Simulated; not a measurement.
# S2LuLa, a composed functional: a self-consistent calculation at fixed positions

Program: an electronic-structure code (development build), plane waves with its own PAW datasets. The cell is a known structure type with other elements put in, at an estimated volume. It was generated, and needn't be a real material.

## Input

Lengths are in Å, energies in eV and positions fractional. Keys for the starting density, mixing and convergence are left out.

```yaml
crystal:
  lattice:
    - [3.885857, 0.0, 0.0]
    - [-1.942928, 3.365255, 0.0]
    - [0.0, -2.2435, 7.407095]
  atoms:
    - { symbol: S, position: [0.23179, 0.46358, 0.69537] }
    - { symbol: S, position: [0.76821, 0.53642, 0.30463] }
    - { symbol: Lu, position: [0.5, 0.0, 0.5] }
    - { symbol: La, position: [0.0, 0.0, 0.0] }
kpoints:
  mp_grid: { grid: [5, 6, 3], shift: [0.5, 0.5, 0.0] }
magnetization:
  spin_polarized: false
scf:
  occupations: { method: fermi_dirac, width: 0.0178 }
  lower_state_search: "off"
hamiltonian:
  pseudopotentials: { kind: paw }
  xc: { exchange: slater, correlation: lyp }
basis:
  ecutwfc: 420
```

## Result

- Free energy: -22120.4953 eV per cell, -5530.1238 eV per atom (its zero depends on the PAW datasets)
- Energy extrapolated to zero smearing: -22120.4945 eV per cell
- Valence electrons: 48
- k-points at the start of the run: 45
- Spin: not polarised

Electrons near each atom are the smooth valence density's integral over a sphere (radii in Å: S 1.32, Lu 1.40, La 1.40). The spheres may overlap, only waves up to 11 Å⁻¹ are summed, and the values aren't ionic charges.

| Atom | Electrons |
|---|---|
| S 1 | 5.38 |
| S 2 | 5.38 |
| Lu 3 | 22.99 |
| La 4 | 8.18 |

Long-wave Fourier components of the smooth valence density, as its integral over the cell times exp(-iG·r), in electrons:

| h k l | d, Å | Re | Im |
|---|---|---|---|
| 0 0 1 | 7.407 | -17.6 | 0.00 |
| 0 0 2 | 3.704 | 19.1 | 0.00 |
| 0 1 -1 | 3.327 | -12.8 | 0.00 |
| 1 -1 0 | 3.327 | -12.8 | 0.00 |
| 1 0 0 | 3.327 | -12.8 | 0.00 |
| 1 0 -1 | 3.221 | 16.5 | 0.00 |
| 0 1 0 | 3.221 | 16.5 | 0.00 |
| 1 -1 1 | 3.221 | 16.5 | 0.00 |
| 1 -1 -1 | 2.878 | 24.7 | 0.00 |
| 0 1 -2 | 2.878 | 24.7 | 0.00 |
| 1 0 1 | 2.878 | 24.7 | 0.00 |
| 0 1 1 | 2.683 | -10.5 | 0.00 |
| 1 0 -2 | 2.683 | -10.5 | 0.00 |
| 1 -1 2 | 2.683 | -10.5 | 0.00 |

This state isn't known to be the ground state.
